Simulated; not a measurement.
# LuPb, a composed functional: a self-consistent calculation at fixed positions

Program: an electronic-structure code (development build), plane waves with its own PAW datasets. The cell is a known structure type with other elements put in, at an estimated volume. It was generated, and needn't be a real material.

## Input

Lengths are in Å, energies in eV and positions fractional. Keys for the starting density, mixing and convergence are left out.

```yaml
crystal:
  lattice:
    - [0.0, 3.125048, 3.125048]
    - [3.125048, 0.0, 3.125048]
    - [3.125048, 3.125048, 0.0]
  atoms:
    - { symbol: Lu, position: [0.0, 0.0, 0.0] }
    - { symbol: Pb, position: [0.5, 0.5, 0.5] }
kpoints:
  mp_grid: { grid: [3, 3, 3], shift: [0, 0, 0] }
magnetization:
  spin_polarized: false
scf:
  occupations: { method: fermi_dirac }
hamiltonian:
  pseudopotentials: { kind: paw }
  xc: { exchange: pbesol, correlation: pbesol, exx: { coeff: 0.054 } }
basis:
  ecutwfc: 420
```

## Result

The hybrid ran on the mesh above. Its free energy and density were then corrected to a 5×5×5 mesh, by adding the change that a PBEsol run showed between the two meshes.

- Free energy: -26382.8388 eV per cell, -13191.4194 eV per atom (its zero depends on the PAW datasets)
- Valence electrons: 39
- k-points at the start of the run: 4
- Spin: not polarised

Electrons near each atom are the smooth valence density's integral over a sphere (radii in Å: Lu 1.40, Pb 1.40). The spheres may overlap, only waves up to 11 Å⁻¹ are summed, and the values aren't ionic charges.

| Atom | Electrons |
|---|---|
| Lu 1 | 22.77 |
| Pb 2 | 12.23 |

Long-wave Fourier components of the smooth valence density, as its integral over the cell times exp(-iG·r), in electrons:

| h k l | d, Å | Re | Im |
|---|---|---|---|
| 1 1 1 | 3.608 | 9.90 | 0.00 |
| 0 0 1 | 3.608 | 9.90 | 0.00 |
| 0 1 0 | 3.608 | 9.90 | 0.00 |
| 1 0 0 | 3.608 | 9.90 | 0.00 |
| 0 1 1 | 3.125 | 25.3 | 0.00 |
| 1 0 1 | 3.125 | 25.3 | 0.00 |
| 1 1 0 | 3.125 | 25.3 | 0.00 |
| 1 2 1 | 2.210 | 18.8 | 0.00 |
| 2 1 1 | 2.210 | 18.8 | 0.00 |
| 0 1 -1 | 2.210 | 18.8 | 0.00 |
| 1 0 -1 | 2.210 | 18.8 | 0.00 |
| 1 1 2 | 2.210 | 18.8 | 0.00 |
| 1 -1 0 | 2.210 | 18.8 | 0.00 |
| 1 2 2 | 1.885 | 8.08 | 0.00 |

This state isn't known to be the ground state.
